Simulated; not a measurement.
# O6Cr2, r2SCAN: a self-consistent calculation at fixed positions

Program: an electronic-structure code (development build), plane waves with its own PAW datasets. The cell is strained, with displaced atoms. It was generated, and needn't be a real material.

## Input

Lengths are in Å, energies in eV and positions fractional. Keys for the starting density, mixing and convergence are left out.

```yaml
crystal:
  lattice:
    - [2.4494109, 4.44581416, 0.10543309]
    - [2.43191603, -4.436023, 0.00051689]
    - [-0.12705591, -0.07041414, -5.74857193]
  atoms:
    - { symbol: O, position: [0.18002203, 0.48542822, 0.75026269] }
    - { symbol: O, position: [0.4579036, 0.13903407, 0.24998709] }
    - { symbol: Cr, position: [0.87840313, 0.09579987, 0.73449263], spin: 3.0 }
    - { symbol: Cr, position: [0.13046309, 0.91696142, 0.22837626], spin: 3.0 }
    - { symbol: O, position: [0.87168272, 0.88402816, 0.00944439] }
    - { symbol: O, position: [0.87549374, 0.8667429, 0.50443389] }
    - { symbol: O, position: [0.63251989, 0.18687247, 0.7732654] }
    - { symbol: O, position: [0.19262181, 0.63663794, 0.25324966] }
kpoints:
  mp_grid: { grid: [4, 4, 3], shift: [0.5, 0.0, 0.5] }
magnetization:
  spin_polarized: true
scf:
  occupations: { method: fermi_dirac }
hamiltonian:
  pseudopotentials: { kind: paw }
  xc: r2scan
basis:
  ecutwfc: 500
```

## Result

- Free energy: -10171.0779 eV per cell, -1271.3847 eV per atom (its zero depends on the PAW datasets)
- Energy extrapolated to zero smearing: -10171.0777 eV per cell
- Valence electrons: 64
- k-points at the start of the run: 24
- Spin: collinear, with every site's spin moment under 0.01 μB

Electrons near each atom are the smooth valence density's integral over a sphere (radii in Å: O 0.95, Cr 1.40). The spheres may overlap, only waves up to 11 Å⁻¹ are summed, and the values aren't ionic charges.

| Atom | Electrons |
|---|---|
| O 1 | 5.49 |
| O 2 | 6.00 |
| Cr 3 | 15.65 |
| Cr 4 | 16.82 |
| O 5 | 5.70 |
| O 6 | 5.63 |
| O 7 | 5.67 |
| O 8 | 5.62 |

Long-wave Fourier components of the smooth valence density, as the integral over the cell of the density times exp(-iG·r), in electrons:

| h k l | d, Å | Re | Im |
|---|---|---|---|
| 0 0 1 | 5.743 | 1.15 | -0.12 |
| 1 -1 0 | 4.440 | 1.42 | 0.45 |
| 1 0 0 | 4.281 | 18.2 | -0.04 |
| 0 1 0 | 4.269 | 22.4 | 1.38 |
| 1 -1 -1 | 3.554 | 24.5 | -1.93 |
| 1 0 -1 | 3.518 | 18.6 | -3.09 |
| 1 -1 1 | 3.473 | -25.2 | -1.83 |
| 0 1 -1 | 3.471 | -14.4 | 3.53 |
| 0 1 1 | 3.383 | 16.2 | -3.29 |
| 1 0 1 | 3.353 | -18.7 | 1.17 |
| 0 0 2 | 2.872 | -25.6 | -3.50 |
| 2 -1 0 | 2.534 | 3.10 | 14.3 |
| 1 -2 0 | 2.527 | 5.70 | -14.8 |
| 1 0 -2 | 2.442 | -1.69 | 14.6 |

This state isn't known to be the ground state.
